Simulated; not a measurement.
# PrPb3, RPBE: a self-consistent calculation at fixed positions

Program: an electronic-structure code (development build), plane waves with its own PAW datasets. The cell matches entry 1522503 of the Crystallography Open Database, at 0.998 times its volume per atom.

## Input

Lengths are in Å, energies in eV and positions fractional. Keys for the starting density, mixing and convergence are left out.

```yaml
crystal:
  lattice:
    - [4.855551, 0.0, 0.0]
    - [0.0, 4.855551, 0.0]
    - [0.0, 0.0, 4.855551]
  atoms:
    - { symbol: Pr, position: [0.0, 0.0, 0.0] }
    - { symbol: Pb, position: [0.0, 0.5, 0.5] }
    - { symbol: Pb, position: [0.5, 0.0, 0.5] }
    - { symbol: Pb, position: [0.5, 0.5, 0.0] }
kpoints:
  mp_grid: { grid: [4, 4, 4], shift: [0.5, 0.5, 0.5] }
magnetization:
  spin_polarized: false
scf:
  occupations: { method: fermi_dirac }
  lower_state_search: "off"
hamiltonian:
  pseudopotentials: { kind: paw }
  xc: rpbe
basis:
  ecutwfc: 420
```

## Result

- Free energy: -42710.4488 eV per cell, -10677.6122 eV per atom (its zero depends on the PAW datasets)
- Energy extrapolated to zero smearing: -42710.2311 eV per cell
- Valence electrons: 55
- k-points at the start of the run: 4
- Spin: not polarised

Electrons near each atom are the smooth valence density's integral over a sphere (radii in Å: Pr 1.40, Pb 1.40). The spheres may overlap, only waves up to 11 Å⁻¹ are summed, and the values aren't ionic charges.

| Atom | Electrons |
|---|---|
| Pr 1 | 10.44 |
| Pb 2 | 12.06 |
| Pb 3 | 12.06 |
| Pb 4 | 12.06 |

Long-wave Fourier components of the smooth valence density, as its integral over the cell times exp(-iG·r), in electrons:

| h k l | d, Å | Re | Im |
|---|---|---|---|
| 0 0 1 | 4.856 | -1.65 | 0.00 |
| 0 1 0 | 4.856 | -1.65 | 0.00 |
| 1 0 0 | 4.856 | -1.65 | 0.00 |
| 0 1 1 | 3.433 | -1.94 | 0.00 |
| 0 1 -1 | 3.433 | -1.94 | 0.00 |
| 1 0 1 | 3.433 | -1.94 | 0.00 |
| 1 0 -1 | 3.433 | -1.94 | 0.00 |
| 1 1 0 | 3.433 | -1.94 | 0.00 |
| 1 -1 0 | 3.433 | -1.94 | 0.00 |
| 1 1 1 | 2.803 | 25.8 | 0.00 |
| 1 1 -1 | 2.803 | 25.8 | 0.00 |
| 1 -1 1 | 2.803 | 25.8 | 0.00 |
| 1 -1 -1 | 2.803 | 25.8 | 0.00 |
| 0 0 2 | 2.428 | 21.2 | 0.00 |

This state isn't known to be the ground state.
